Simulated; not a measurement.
# Rh3Sc, r2SCAN with spin-orbit coupling: a self-consistent calculation at fixed positions

Program: an electronic-structure code (development build), plane waves with its own PAW datasets. The cell matches entry 1523573 of the Crystallography Open Database, at 1.000 times its volume per atom.

## Input

Lengths are in Å, energies in eV and positions fractional. Keys for the starting density, mixing and convergence are left out.

```yaml
crystal:
  lattice:
    - [3.909577, 0.0, 0.0]
    - [0.0, 3.909577, 0.0]
    - [0.0, 0.0, 3.909577]
  atoms:
    - { symbol: Rh, position: [0.0, 0.5, 0.5] }
    - { symbol: Rh, position: [0.5, 0.0, 0.5] }
    - { symbol: Rh, position: [0.5, 0.5, 0.0] }
    - { symbol: Sc, position: [0.0, 0.0, 0.0] }
kpoints:
  mp_grid: { grid: [5, 5, 5], shift: [0.5, 0.5, 0.5] }
magnetization:
  noncollinear: true
  spin_orbit: true
scf:
  occupations: { method: methfessel_paxton, width: 0.0378 }
hamiltonian:
  pseudopotentials: { kind: paw_fr }
  xc: r2scan
basis:
  ecutwfc: 500
```

## Result

- Free energy: -21367.7384 eV per cell, -5341.9346 eV per atom (its zero depends on the PAW datasets)
- Energy extrapolated to zero smearing: -21367.7385 eV per cell
- Valence electrons: 62
- k-points at the start of the run: 10
- Spin: spinor wavefunctions, with every site's spin moment under 0.01 μB

Electrons near each atom are the smooth valence density's integral over a sphere (radii in Å: Rh 1.40, Sc 1.40). The spheres may overlap, only waves up to 11 Å⁻¹ are summed, and the values aren't ionic charges.

| Atom | Electrons |
|---|---|
| Rh 1 | 16.39 |
| Rh 2 | 16.39 |
| Rh 3 | 16.39 |
| Sc 4 | 9.84 |

Long-wave Fourier components of the smooth valence density, as its integral over the cell times exp(-iG·r), in electrons:

| h k l | d, Å | Re | Im |
|---|---|---|---|
| 0 0 1 | 3.910 | -5.14 | 0.00 |
| 0 1 0 | 3.910 | -5.14 | 0.00 |
| 1 0 0 | 3.910 | -5.14 | 0.00 |
| 0 1 1 | 2.764 | -4.11 | 0.00 |
| 0 1 -1 | 2.764 | -4.11 | 0.00 |
| 1 0 1 | 2.764 | -4.11 | 0.00 |
| 1 0 -1 | 2.764 | -4.11 | 0.00 |
| 1 1 0 | 2.764 | -4.11 | 0.00 |
| 1 -1 0 | 2.764 | -4.11 | 0.00 |
| 1 1 1 | 2.257 | 28.4 | 0.00 |
| 1 1 -1 | 2.257 | 28.4 | 0.00 |
| 1 -1 1 | 2.257 | 28.4 | 0.00 |
| 1 -1 -1 | 2.257 | 28.4 | 0.00 |
| 0 0 2 | 1.955 | 23.2 | 0.00 |

This state isn't known to be the ground state.
